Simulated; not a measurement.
# Li4H4Ca, a composed functional: a self-consistent calculation at fixed positions

Program: an electronic-structure code (development build), plane waves with its own PAW datasets. The cell is a known structure type with other elements put in, then strained and with its atoms displaced. It was generated, and needn't be a real material.

## Input

Lengths are in Å, energies in eV and positions fractional. Keys for the starting density, mixing and convergence are left out.

```yaml
crystal:
  lattice:
    - [0.046634, 0.063809, 4.26536]
    - [3.315843, -3.280125, 2.119447]
    - [3.413168, 3.424085, -2.047585]
  atoms:
    - { symbol: Li, position: [0.218081, 0.142249, 0.646623] }
    - { symbol: Li, position: [0.365978, 0.398283, 0.186798] }
    - { symbol: Li, position: [0.822321, 0.786457, 0.353164] }
    - { symbol: Li, position: [0.612562, 0.621372, 0.812327] }
    - { symbol: H, position: [0.320941, 0.756153, 0.382485] }
    - { symbol: H, position: [0.074482, 0.63563, 0.786315] }
    - { symbol: H, position: [0.754254, 0.257622, 0.666157] }
    - { symbol: H, position: [0.954112, 0.36647, 0.261181] }
    - { symbol: Ca, position: [0.0207, 0.99623, 0.968338] }
kpoints:
  mp_grid: { grid: [5, 4, 4], shift: [0.0, 0.5, 0.5] }
magnetization:
  spin_polarized: false
scf:
  occupations: { method: fermi_dirac }
  lower_state_search: "off"
hamiltonian:
  pseudopotentials: { kind: paw }
  xc: { exchange: r2scan, correlation: pbesol }
basis:
  ecutwfc: 500
```

## Result

- Free energy: -2713.1322 eV per cell, -301.4591 eV per atom (its zero depends on the PAW datasets)
- Energy extrapolated to zero smearing: -2713.1296 eV per cell
- Valence electrons: 26
- k-points at the start of the run: 40
- Spin: not polarised

Electrons near each atom are the smooth valence density's integral over a sphere (radii in Å: Li 1.40, H 0.66, Ca 1.40). The spheres may overlap, only waves up to 11 Å⁻¹ are summed, and the values aren't ionic charges.

| Atom | Electrons |
|---|---|
| Li 1 | 2.76 |
| Li 2 | 2.70 |
| Li 3 | 2.69 |
| Li 4 | 2.80 |
| H 5 | 0.66 |
| H 6 | 0.69 |
| H 7 | 0.72 |
| H 8 | 0.66 |
| Ca 9 | 8.73 |

Long-wave Fourier components of the smooth valence density, as its integral over the cell times exp(-iG·r), in electrons:

| h k l | d, Å | Re | Im |
|---|---|---|---|
| 0 0 1 | 4.871 | 5.66 | 1.67 |
| 0 1 0 | 4.670 | 4.86 | 0.83 |
| 1 0 0 | 3.654 | 5.94 | -1.18 |
| 1 1 0 | 3.635 | 4.79 | -1.38 |
| 1 0 -1 | 3.567 | 4.59 | -1.59 |
| 1 1 -1 | 3.560 | 2.52 | -1.79 |
| 0 1 -1 | 3.381 | 3.67 | -1.89 |
| 0 1 1 | 3.362 | 4.54 | 1.92 |
| 1 0 1 | 2.536 | 3.19 | 0.09 |
| 1 1 1 | 2.526 | 8.88 | 1.65 |
| 1 -1 0 | 2.456 | 8.29 | -1.03 |
| 1 1 -2 | 2.452 | 4.41 | -1.84 |
| 1 0 -2 | 2.450 | 7.35 | -2.86 |
| 1 2 0 | 2.438 | 3.03 | -1.58 |

This state isn't known to be the ground state.
